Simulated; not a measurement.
# Al2LuSn2, a composed functional: a self-consistent calculation at fixed positions

Program: an electronic-structure code (development build), plane waves with its own PAW datasets. The cell is a known structure type with other elements put in, at an estimated volume, with no exact symmetry. It was generated, and needn't be a real material.

## Input

Lengths are in Å, energies in eV and positions fractional. Keys for the starting density, mixing and convergence are left out.

```yaml
crystal:
  lattice:
    - [4.34209734, 0.01660591, 0.00429599]
    - [-2.15666813, 3.75336892, 0.00454658]
    - [0.00683085, 0.01229294, 6.95085783]
  atoms:
    - { symbol: Al, position: [0.360785, 0.660141, 0.65431] }
    - { symbol: Al, position: [0.726004, 0.377311, 0.357756] }
    - { symbol: Lu, position: [0.015509, 0.003611, 0.992633] }
    - { symbol: Sn, position: [0.324073, 0.689352, 0.263458] }
    - { symbol: Sn, position: [0.650789, 0.323512, 0.79217] }
kpoints:
  mp_grid: { grid: [5, 5, 3], shift: [0.5, 0.0, 0.0] }
magnetization:
  spin_polarized: false
scf:
  occupations: { method: fermi_dirac, width: 0.0547 }
  lower_state_search: "off"
hamiltonian:
  pseudopotentials: { kind: paw }
  xc: { exchange: { b88: 0.63, rpbe: 0.37 }, correlation: lda }
basis:
  ecutwfc: 420
```

## Result

- Free energy: -28140.9704 eV per cell, -5628.1941 eV per atom (its zero depends on the PAW datasets)
- Energy extrapolated to zero smearing: -28140.9569 eV per cell
- Valence electrons: 59
- k-points at the start of the run: 38
- Spin: not polarised

Electrons near each atom are the smooth valence density's integral over a sphere (radii in Å: Al 1.40, Lu 1.40, Sn 1.40). The spheres may overlap, only waves up to 11 Å⁻¹ are summed, and the values aren't ionic charges.

| Atom | Electrons |
|---|---|
| Al 1 | 2.11 |
| Al 2 | 2.19 |
| Lu 3 | 22.98 |
| Sn 4 | 12.68 |
| Sn 5 | 12.68 |

Long-wave Fourier components of the smooth valence density, as its integral over the cell times exp(-iG·r), in electrons:

| h k l | d, Å | Re | Im |
|---|---|---|---|
| 0 0 1 | 6.951 | 22.4 | 0.78 |
| 1 0 0 | 3.773 | 8.25 | -2.46 |
| 0 1 0 | 3.762 | 9.97 | 0.04 |
| 1 -1 0 | 3.748 | 7.26 | -2.64 |
| 0 0 2 | 3.475 | 0.83 | 8.04 |
| 1 0 1 | 3.321 | 3.50 | 0.17 |
| 0 1 1 | 3.313 | 33.0 | -2.82 |
| 1 0 -1 | 3.311 | 31.1 | 1.19 |
| 0 1 -1 | 3.303 | 2.82 | -3.65 |
| 1 -1 -1 | 3.299 | 4.56 | -6.88 |
| 1 -1 1 | 3.299 | 31.1 | -1.13 |
| 1 0 2 | 2.561 | 20.1 | -1.31 |
| 0 1 2 | 2.557 | 23.1 | -2.02 |
| 1 0 -2 | 2.552 | 23.9 | 0.86 |

This state isn't known to be the ground state.
